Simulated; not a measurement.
# Ge2O8Cd2Li4, PBE: a self-consistent calculation at fixed positions

Program: an electronic-structure code (development build), plane waves with its own PAW datasets. The cell matches entry 1530192 of the Crystallography Open Database, at 1.000 times its volume per atom.

## Input

Lengths are in Å, energies in eV and positions fractional. Keys for the starting density, mixing and convergence are left out.

```yaml
crystal:
  lattice:
    - [6.641115, 0.0, 0.0]
    - [0.0, 5.470919, 0.0]
    - [0.0, 0.0, 5.130862]
  atoms:
    - { symbol: Ge, position: [0.5, 0.187, 0.001] }
    - { symbol: Ge, position: [0.0, 0.813, 0.501] }
    - { symbol: O, position: [0.5, 0.194, 0.38] }
    - { symbol: O, position: [0.0, 0.806, 0.88] }
    - { symbol: O, position: [0.286, 0.34, 0.893] }
    - { symbol: O, position: [0.214, 0.66, 0.393] }
    - { symbol: O, position: [0.714, 0.34, 0.893] }
    - { symbol: O, position: [0.786, 0.66, 0.393] }
    - { symbol: Cd, position: [0.0, 0.179, 0.0] }
    - { symbol: Cd, position: [0.5, 0.821, 0.5] }
    - { symbol: Li, position: [0.259, 0.333, 0.51] }
    - { symbol: Li, position: [0.241, 0.667, 0.01] }
    - { symbol: Li, position: [0.741, 0.333, 0.51] }
    - { symbol: Li, position: [0.759, 0.667, 0.01] }
    - { symbol: O, position: [0.0, 0.16, 0.441] }
    - { symbol: O, position: [0.5, 0.84, 0.941] }
kpoints:
  mp_grid: { grid: [3, 4, 4], shift: [0.0, 0.0, 0.5] }
magnetization:
  spin_polarized: false
scf:
  occupations: { method: fermi_dirac }
  lower_state_search: "off"
hamiltonian:
  pseudopotentials: { kind: paw }
  xc: pbe
basis:
  ecutwfc: 420
```

## Result

- Free energy: -30464.5805 eV per cell, -1904.0363 eV per atom (its zero depends on the PAW datasets)
- Energy extrapolated to zero smearing: -30464.5805 eV per cell
- Valence electrons: 128
- k-points at the start of the run: 12
- Spin: not polarised

Electrons near each atom are the smooth valence density's integral over a sphere (radii in Å: Ge 1.40, O 0.95, Cd 1.40, Li 1.40). The spheres may overlap, only waves up to 11 Å⁻¹ are summed, and the values aren't ionic charges.

| Atom | Electrons |
|---|---|
| Ge 1 | 14.35 |
| Ge 2 | 14.35 |
| O 3 | 5.69 |
| O 4 | 5.69 |
| O 5 | 5.77 |
| O 6 | 5.77 |
| O 7 | 5.77 |
| O 8 | 5.77 |
| Cd 9 | 18.85 |
| Cd 10 | 18.85 |
| Li 11 | 3.84 |
| Li 12 | 3.84 |
| Li 13 | 3.84 |
| Li 14 | 3.84 |
| O 15 | 5.63 |
| O 16 | 5.63 |

Long-wave Fourier components of the smooth valence density, as its integral over the cell times exp(-iG·r), in electrons:

| h k l | d, Å | Re | Im |
|---|---|---|---|
| 0 1 0 | 5.471 | 17.2 | 0.00 |
| 1 1 0 | 4.223 | 0.00 | -2.99 |
| 1 -1 0 | 4.223 | 0.00 | 2.99 |
| 1 0 1 | 4.060 | 4.41 | 0.58 |
| 1 0 -1 | 4.060 | 4.41 | -0.58 |
| 0 1 1 | 3.743 | 1.33 | -38.0 |
| 0 1 -1 | 3.743 | -1.33 | -38.0 |
| 2 0 0 | 3.321 | 42.4 | 0.00 |
| 1 1 1 | 3.260 | 3.80 | 1.95 |
| 1 1 -1 | 3.260 | 3.80 | -1.95 |
| 1 -1 1 | 3.260 | 3.80 | 1.95 |
| 1 -1 -1 | 3.260 | 3.80 | -1.95 |
| 2 1 0 | 2.839 | 38.1 | 0.00 |
| 2 -1 0 | 2.839 | 38.1 | 0.00 |

This state isn't known to be the ground state.
